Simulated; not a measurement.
# Mn2PrGe2, r2SCAN with spin-orbit coupling: a self-consistent calculation at fixed positions

Program: an electronic-structure code (development build), plane waves with its own PAW datasets. The cell is a known structure type with other elements put in, at an estimated volume. It was generated, and needn't be a real material.

## Input

Lengths are in Å, energies in eV and positions fractional. Keys for the starting density, mixing and convergence are left out.

```yaml
crystal:
  lattice:
    - [0.0, 4.268331, 0.0]
    - [4.268331, 0.0, 0.0]
    - [2.134166, 2.134166, -5.017267]
  atoms:
    - { symbol: Mn, position: [0.75, 0.25, 0.5], spin: 4.5, spin_axis: [0.3645, 0.3645, -0.8569] }
    - { symbol: Mn, position: [0.25, 0.75, 0.5], spin: -4.5, spin_axis: [0.3645, 0.3645, -0.8569] }
    - { symbol: Pr, position: [0.0, 0.0, 0.0], spin: 2, spin_axis: [0.3645, 0.3645, -0.8569] }
    - { symbol: Ge, position: [0.375, 0.375, 0.25] }
    - { symbol: Ge, position: [0.625, 0.625, 0.75] }
kpoints:
  mp_grid: { grid: [5, 5, 4], shift: [0.5, 0.5, 0.0] }
magnetization:
  noncollinear: true
  spin_orbit: true
scf:
  occupations: { method: fermi_dirac }
hamiltonian:
  pseudopotentials: { kind: paw_fr }
  xc: r2scan
basis:
  ecutwfc: 500
```

## Result

- Free energy: -23342.5241 eV per cell, -4668.5048 eV per atom (its zero depends on the PAW datasets)
- Energy extrapolated to zero smearing: -23342.4566 eV per cell
- Valence electrons: 71
- k-points at the start of the run: 60
- Spin: spinor wavefunctions
- Total spin moment of the cell: about (0.9, 0.9, -2.0) μB

Electrons near each atom are the smooth valence density's integral over a sphere (radii in Å: Mn 1.40, Pr 1.40, Ge 1.40). The spheres may overlap, only waves up to 11 Å⁻¹ are summed, and the values aren't ionic charges. The spin moments are the program's own, under a smooth weight round each atom that overlaps its neighbours', so an atom can show some of a neighbour's spin and they needn't add up to the total.

| Atom | Electrons | Spin moment (x, y, z), μB |
|---|---|---|
| Mn 1 | 14.51 | 1.22, 1.22, -2.87 |
| Mn 2 | 14.52 | -1.21, -1.21, 2.85 |
| Pr 3 | 10.43 | 0.74, 0.74, -1.75 |
| Ge 4 | 13.40 | 0.00, 0.00, 0.01 |
| Ge 5 | 13.40 | 0.00, 0.00, 0.01 |

Long-wave Fourier components of the smooth valence density, as its integral over the cell times exp(-iG·r), in electrons:

| h k l | d, Å | Re | Im |
|---|---|---|---|
| 0 0 1 | 5.017 | -16.6 | 0.00 |
| 0 1 1 | 3.928 | -8.03 | -0.01 |
| 1 0 1 | 3.928 | -8.03 | 0.01 |
| 0 1 0 | 3.928 | -8.03 | 0.01 |
| 1 0 0 | 3.928 | -8.03 | -0.01 |
| 1 -1 0 | 3.018 | 4.31 | 0.00 |
| 1 1 1 | 3.018 | 4.31 | 0.00 |
| 0 1 2 | 2.633 | 17.3 | -0.01 |
| 1 0 2 | 2.633 | 17.3 | 0.01 |
| 0 1 -1 | 2.633 | 17.3 | 0.01 |
| 1 0 -1 | 2.633 | 17.3 | -0.01 |
| 1 1 2 | 2.586 | 23.2 | 0.00 |
| 1 -1 1 | 2.586 | 23.2 | 0.00 |
| 1 -1 -1 | 2.586 | 23.2 | 0.00 |

This state isn't known to be the ground state. An open f shell has many self-consistent states, and a run often ends in a higher one.
